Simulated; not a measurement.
# Se2PNi2, PBE +U: a self-consistent calculation at fixed positions

Program: an electronic-structure code (development build), plane waves with its own PAW datasets. The cell is a known structure type with other elements put in, then strained and with its atoms displaced. It was generated, and needn't be a real material.

## Input

Lengths are in Å, energies in eV and positions fractional. Keys for the starting density, mixing and convergence are left out.

```yaml
crystal:
  lattice:
    - [-0.000445, 3.680177, 0.005072]
    - [3.697364, -0.000445, -0.051472]
    - [1.937244, 1.831117, -6.360015]
  atoms:
    - { symbol: Se, position: [0.383154, 0.37676, 0.278054] }
    - { symbol: Se, position: [0.604137, 0.621637, 0.712474] }
    - { symbol: P, position: [0.975612, 0.983184, 0.995935] }
    - { symbol: Ni, position: [0.778085, 0.252481, 0.51045] }
    - { symbol: Ni, position: [0.25556, 0.749425, 0.48836] }
kpoints:
  mp_grid: { grid: [5, 5, 3], shift: [0.0, 0.0, 0.0] }
magnetization:
  spin_polarized: true
scf:
  occupations: { method: tetrahedron }
hamiltonian:
  pseudopotentials: { kind: paw }
  xc: pbe
  hubbard:
    projectors: atomic
    sites: [{ species: Ni, l: d, u_eff: 3.18 }]
    double_counting: amf
basis:
  ecutwfc: 420
```

## Result

- Free energy: -23371.5183 eV per cell, -4674.3037 eV per atom (its zero depends on the PAW datasets)
- Valence electrons: 73
- k-points at the start of the run: 38
- Spin: collinear, with every site's spin moment under 0.01 μB

Electrons near each atom are the smooth valence density's integral over a sphere (radii in Å: Se 1.40, P 1.39, Ni 1.38). The spheres may overlap, only waves up to 11 Å⁻¹ are summed, and the values aren't ionic charges.

| Atom | Electrons |
|---|---|
| Se 1 | 15.20 |
| Se 2 | 15.29 |
| P 3 | 3.84 |
| Ni 4 | 18.10 |
| Ni 5 | 18.15 |

Long-wave Fourier components of the smooth valence density, as its integral over the cell times exp(-iG·r), in electrons:

| h k l | d, Å | Re | Im |
|---|---|---|---|
| 0 0 1 | 6.335 | -35.3 | -0.20 |
| 0 1 1 | 3.575 | -8.14 | -0.15 |
| 1 0 0 | 3.537 | -14.0 | -0.59 |
| 1 0 1 | 3.531 | -12.9 | 0.05 |
| 0 1 0 | 3.522 | -15.1 | 0.16 |
| 0 0 2 | 3.167 | 9.04 | -0.92 |
| 0 1 2 | 2.821 | 16.9 | 1.47 |
| 1 0 -1 | 2.778 | 17.4 | 0.34 |
| 1 0 2 | 2.771 | 26.3 | 1.69 |
| 0 1 -1 | 2.744 | 16.6 | -0.29 |
| 1 -1 0 | 2.608 | -4.39 | 3.26 |
| 1 1 1 | 2.608 | -5.12 | 4.42 |
| 1 -1 -1 | 2.430 | 22.5 | -2.51 |
| 1 1 2 | 2.427 | 15.1 | -3.17 |

This state isn't known to be the ground state.
